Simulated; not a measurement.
# Ni4Si2O8, a composed functional: a self-consistent calculation at fixed positions

Program: an electronic-structure code (development build), plane waves with its own PAW datasets. The cell matches entry 9005829 of the Crystallography Open Database, at 1.026 times its volume per atom.

## Input

Lengths are in Å, energies in eV and positions fractional. Keys for the starting density, mixing and convergence are left out.

```yaml
crystal:
  lattice:
    - [0.0, 4.07808004, 4.07808004]
    - [4.07808004, 0.0, 4.07808004]
    - [4.07808004, 4.07808004, 0.0]
  atoms:
    - { symbol: Ni, position: [0.625, 0.625, 0.625] }
    - { symbol: Ni, position: [0.125, 0.625, 0.625] }
    - { symbol: Ni, position: [0.625, 0.625, 0.125] }
    - { symbol: Ni, position: [0.625, 0.125, 0.625] }
    - { symbol: Si, position: [0.0, 0.0, 0.0] }
    - { symbol: Si, position: [0.25, 0.25, 0.25] }
    - { symbol: O, position: [0.368, 0.368, 0.368] }
    - { symbol: O, position: [0.354, 0.882, 0.882] }
    - { symbol: O, position: [0.368, 0.368, 0.896] }
    - { symbol: O, position: [0.882, 0.354, 0.882] }
    - { symbol: O, position: [0.896, 0.368, 0.368] }
    - { symbol: O, position: [0.882, 0.882, 0.882] }
    - { symbol: O, position: [0.368, 0.896, 0.368] }
    - { symbol: O, position: [0.882, 0.882, 0.354] }
kpoints:
  mp_grid: { grid: [4, 4, 4], shift: [0.0, 0.0, 0.0] }
magnetization:
  spin_polarized: false
scf:
  occupations: { method: fermi_dirac }
  lower_state_search: "off"
hamiltonian:
  pseudopotentials: { kind: paw }
  xc: { exchange: r2scan, correlation: pbe }
basis:
  ecutwfc: 500
```

## Result

- Free energy: -29206.3173 eV per cell, -2086.1655 eV per atom (its zero depends on the PAW datasets)
- Energy extrapolated to zero smearing: -29205.9608 eV per cell
- Valence electrons: 128
- k-points at the start of the run: 8
- Spin: not polarised

Electrons near each atom are the smooth valence density's integral over a sphere (radii in Å: Ni 1.38, Si 1.40, O 0.95). The spheres may overlap, only waves up to 11 Å⁻¹ are summed, and the values aren't ionic charges.

| Atom | Electrons |
|---|---|
| Ni 1 | 17.52 |
| Ni 2 | 17.52 |
| Ni 3 | 17.52 |
| Ni 4 | 17.52 |
| Si 5 | 6.56 |
| Si 6 | 6.56 |
| O 7 | 5.85 |
| O 8 | 5.85 |
| O 9 | 5.85 |
| O 10 | 5.85 |
| O 11 | 5.85 |
| O 12 | 5.85 |
| O 13 | 5.85 |
| O 14 | 5.85 |

Long-wave Fourier components of the smooth valence density, as its integral over the cell times exp(-iG·r), in electrons:

| h k l | d, Å | Re | Im |
|---|---|---|---|
| 0 0 1 | 4.709 | -18.1 | 18.1 |
| 0 1 0 | 4.709 | -18.1 | 18.1 |
| 1 0 0 | 4.709 | -18.1 | 18.1 |
| 1 1 1 | 4.709 | -18.1 | -18.1 |
| 1 2 1 | 2.884 | 1.76 | 0.00 |
| 2 1 1 | 2.884 | 1.76 | 0.00 |
| 0 1 -1 | 2.884 | 1.76 | 0.00 |
| 1 0 -1 | 2.884 | 1.76 | 0.00 |
| 1 1 2 | 2.884 | 1.76 | 0.00 |
| 1 -1 0 | 2.884 | 1.76 | 0.00 |
| 0 1 2 | 2.459 | 18.2 | 18.2 |
| 0 2 1 | 2.459 | 18.2 | 18.2 |
| 1 0 2 | 2.459 | 18.2 | 18.2 |
| 1 1 -1 | 2.459 | 18.2 | -18.2 |

This state isn't known to be the ground state.
